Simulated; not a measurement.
# C2HgH2Se2, PBE: a self-consistent calculation at fixed positions

Program: an electronic-structure code (development build), plane waves with its own PAW datasets. The cell is a known structure type with other elements put in, then strained and with its atoms displaced. It was generated, and needn't be a real material.

## Input

Lengths are in Å, energies in eV and positions fractional. Keys for the starting density, mixing and convergence are left out.

```yaml
crystal:
  lattice:
    - [0.024888, 4.044273, 0.000362]
    - [5.456309, -1.988646, 0.013266]
    - [0.579568, 0.003072, -6.398]
  atoms:
    - { symbol: C, position: [0.271208, 0.522674, 0.784673] }
    - { symbol: C, position: [0.749594, 0.487214, 0.219015] }
    - { symbol: Hg, position: [0.0334, 0.00218, 0.002583] }
    - { symbol: H, position: [0.3743, 0.714244, 0.833141] }
    - { symbol: H, position: [0.63427, 0.273553, 0.143515] }
    - { symbol: Se, position: [0.113325, 0.252957, 0.67095] }
    - { symbol: Se, position: [0.896608, 0.752218, 0.320867] }
kpoints:
  mp_grid: { grid: [5, 4, 3], shift: [0.0, 0.0, 0.5] }
magnetization:
  spin_polarized: false
scf:
  occupations: { method: cold, width: 0.0217 }
  lower_state_search: "off"
hamiltonian:
  pseudopotentials: { kind: paw }
  xc: pbe
basis:
  ecutwfc: 420
```

## Result

- Free energy: -25276.2516 eV per cell, -3610.8931 eV per atom (its zero depends on the PAW datasets)
- Energy extrapolated to zero smearing: -25276.2515 eV per cell
- Valence electrons: 62
- k-points at the start of the run: 31
- Spin: not polarised

Electrons near each atom are the smooth valence density's integral over a sphere (radii in Å: C 1.06, Hg 1.40, H 0.66, Se 1.40). The spheres may overlap, only waves up to 11 Å⁻¹ are summed, and the values aren't ionic charges.

| Atom | Electrons |
|---|---|
| C 1 | 3.92 |
| C 2 | 3.89 |
| Hg 3 | 18.76 |
| H 4 | 0.78 |
| H 5 | 0.61 |
| Se 6 | 15.41 |
| Se 7 | 15.61 |

Long-wave Fourier components of the smooth valence density, as its integral over the cell times exp(-iG·r), in electrons:

| h k l | d, Å | Re | Im |
|---|---|---|---|
| 0 0 1 | 6.399 | 7.12 | -0.56 |
| 0 1 0 | 5.447 | 9.77 | -0.05 |
| 0 1 1 | 4.340 | 35.5 | -0.32 |
| 0 1 -1 | 3.979 | -6.78 | 0.97 |
| 1 0 0 | 3.807 | 32.1 | -3.63 |
| 1 -1 0 | 3.776 | 28.6 | -3.02 |
| 1 0 1 | 3.316 | 23.2 | -3.45 |
| 1 -1 -1 | 3.297 | 28.0 | -2.92 |
| 1 0 -1 | 3.228 | -13.7 | -1.00 |
| 1 -1 1 | 3.210 | -15.1 | -2.80 |
| 0 0 2 | 3.200 | -5.00 | -1.05 |
| 0 1 2 | 2.871 | -2.02 | -1.57 |
| 0 2 0 | 2.724 | -5.82 | 0.01 |
| 1 1 0 | 2.719 | 0.05 | -1.98 |

This state isn't known to be the ground state.
